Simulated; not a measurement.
# Ge2O6Li4, r2SCAN: a self-consistent calculation at fixed positions

Program: an electronic-structure code (development build), plane waves with its own PAW datasets. The cell is strained, with displaced atoms. It was generated, and needn't be a real material.

## Input

Lengths are in Å, energies in eV and positions fractional. Keys for the starting density, mixing and convergence are left out.

```yaml
crystal:
  lattice:
    - [-0.055106, 5.720707, -0.058922]
    - [4.831854, -2.908783, 0.044225]
    - [-0.014843, 0.052064, -4.827611]
  atoms:
    - { symbol: Ge, position: [0.183246, 0.014928, 0.494867] }
    - { symbol: Ge, position: [0.823475, 0.005958, 0.999923] }
    - { symbol: O, position: [0.138516, 0.004052, 0.140679] }
    - { symbol: O, position: [0.879209, 0.015859, 0.639929] }
    - { symbol: Li, position: [0.519651, 0.349538, 0.979008] }
    - { symbol: Li, position: [0.48081, 0.653397, 0.471903] }
    - { symbol: Li, position: [0.162407, 0.638945, 0.985936] }
    - { symbol: Li, position: [0.845442, 0.352276, 0.495106] }
    - { symbol: O, position: [0.476186, 0.29692, 0.583619] }
    - { symbol: O, position: [0.535389, 0.704143, 0.09804] }
    - { symbol: O, position: [0.156862, 0.682676, 0.598745] }
    - { symbol: O, position: [0.826761, 0.298593, 0.094031] }
kpoints:
  mp_grid: { grid: [4, 4, 4], shift: [0.0, 0.0, 0.5] }
magnetization:
  spin_polarized: false
scf:
  occupations: { method: cold, width: 0.1728 }
  lower_state_search: "off"
hamiltonian:
  pseudopotentials: { kind: paw }
  xc: r2scan
basis:
  ecutwfc: 500
```

## Result

- Free energy: -12847.0324 eV per cell, -1070.5860 eV per atom (its zero depends on the PAW datasets)
- Energy extrapolated to zero smearing: -12847.0324 eV per cell
- Valence electrons: 76
- k-points at the start of the run: 32
- Spin: not polarised

Electrons near each atom are the smooth valence density's integral over a sphere (radii in Å: Ge 1.40, O 0.95, Li 1.40). The spheres may overlap, only waves up to 11 Å⁻¹ are summed, and the values aren't ionic charges.

| Atom | Electrons |
|---|---|
| Ge 1 | 14.89 |
| Ge 2 | 14.97 |
| O 3 | 5.81 |
| O 4 | 5.82 |
| Li 5 | 3.34 |
| Li 6 | 3.45 |
| Li 7 | 3.46 |
| Li 8 | 3.64 |
| O 9 | 5.86 |
| O 10 | 5.83 |
| O 11 | 5.72 |
| O 12 | 5.82 |

Long-wave Fourier components of the smooth valence density, as the integral over the cell of the density times exp(-iG·r), in electrons:

| h k l | d, Å | Re | Im |
|---|---|---|---|
| 1 -1 0 | 4.957 | 9.32 | 0.66 |
| 1 0 0 | 4.872 | 9.98 | 0.00 |
| 0 0 1 | 4.827 | -0.20 | -0.64 |
| 0 1 0 | 4.803 | 21.1 | -2.43 |
| 1 -1 1 | 3.495 | -0.36 | 18.4 |
| 1 0 1 | 3.455 | 0.24 | 20.5 |
| 1 -1 -1 | 3.422 | -0.92 | 19.8 |
| 0 1 -1 | 3.415 | 0.02 | 1.73 |
| 1 0 -1 | 3.404 | -0.25 | 18.4 |
| 0 1 1 | 3.395 | 0.87 | 0.42 |
| 2 -1 0 | 2.860 | -26.5 | 0.02 |
| 1 -2 0 | 2.818 | 26.3 | 0.86 |
| 1 1 0 | 2.771 | 23.2 | -0.83 |
| 2 -1 1 | 2.483 | -14.1 | 5.14 |

This state isn't known to be the ground state.
